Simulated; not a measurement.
# CuLi2O2, r2SCANh: a self-consistent calculation at fixed positions

Program: an electronic-structure code (development build), plane waves with its own PAW datasets. The cell is a known structure type with other elements put in, at an estimated volume. It was generated, and needn't be a real material.

## Input

Lengths are in Å, energies in eV and positions fractional. Keys for the starting density, mixing and convergence are left out.

```yaml
crystal:
  lattice:
    - [0.0, 2.83364, 0.0]
    - [3.816594, 0.0, 0.0]
    - [1.908297, 1.41682, -4.601734]
  atoms:
    - { symbol: Cu, position: [0.0, 0.5, 0.0], spin: 1.0 }
    - { symbol: Li, position: [0.293, 0.793, 0.414], spin: 0.0 }
    - { symbol: Li, position: [0.707, 0.207, 0.586], spin: 0.0 }
    - { symbol: O, position: [0.356, 0.356, 0.288], spin: 0.0 }
    - { symbol: O, position: [0.644, 0.644, 0.712], spin: 0.0 }
kpoints:
  mp_grid: { grid: [4, 3, 2], shift: [0, 0, 0] }
magnetization:
  spin_polarized: true
scf:
  occupations: { method: fermi_dirac }
hamiltonian:
  pseudopotentials: { kind: paw }
  xc: r2scanh
basis:
  ecutwfc: 500
```

## Result

The hybrid ran on the mesh above. Its free energy and density were then corrected to a 7×5×4 mesh, by adding the change that an r2SCAN run showed between the two meshes.

- Free energy: -8180.0676 eV per cell, -1636.0135 eV per atom (its zero depends on the PAW datasets)
- Valence electrons: 37
- k-points at the start of the run: 14
- Spin: collinear
- Total spin moment of the cell: about 1.0 μB

Electrons near each atom are the smooth valence density's integral over a sphere (radii in Å: Cu 1.40, Li 1.40, O 0.95). The spheres may overlap, only waves up to 11 Å⁻¹ are summed, and the values aren't ionic charges. The spin moments are the program's own, from other spheres that don't overlap.

| Atom | Electrons | Spin moment, μB |
|---|---|---|
| Cu 1 | 19.13 | 0.68 |
| Li 2 | 3.67 | 0.00 |
| Li 3 | 3.67 | 0.00 |
| O 4 | 5.76 | 0.17 |
| O 5 | 5.76 | 0.17 |

Long-wave Fourier components of the smooth valence density, as its integral over the cell times exp(-iG·r), in electrons:

| h k l | d, Å | Re | Im |
|---|---|---|---|
| 0 0 1 | 4.602 | 10.0 | 0.00 |
| 0 1 0 | 3.526 | -20.5 | 0.00 |
| 0 1 1 | 3.526 | -20.5 | 0.00 |
| 1 0 0 | 2.708 | 7.57 | 0.00 |
| 1 0 1 | 2.708 | 7.57 | 0.00 |
| 0 1 2 | 2.391 | -8.35 | 0.00 |
| 0 1 -1 | 2.391 | -8.35 | 0.00 |
| 0 0 2 | 2.301 | 7.74 | 0.00 |
| 1 1 1 | 2.275 | -8.59 | 0.00 |
| 1 -1 0 | 2.275 | -8.59 | 0.00 |
| 1 0 -1 | 2.082 | 19.9 | 0.00 |
| 1 0 2 | 2.082 | 19.9 | 0.00 |
| 1 1 0 | 2.039 | -10.5 | 0.00 |
| 1 1 2 | 2.039 | -10.5 | 0.00 |

This state isn't known to be the ground state.
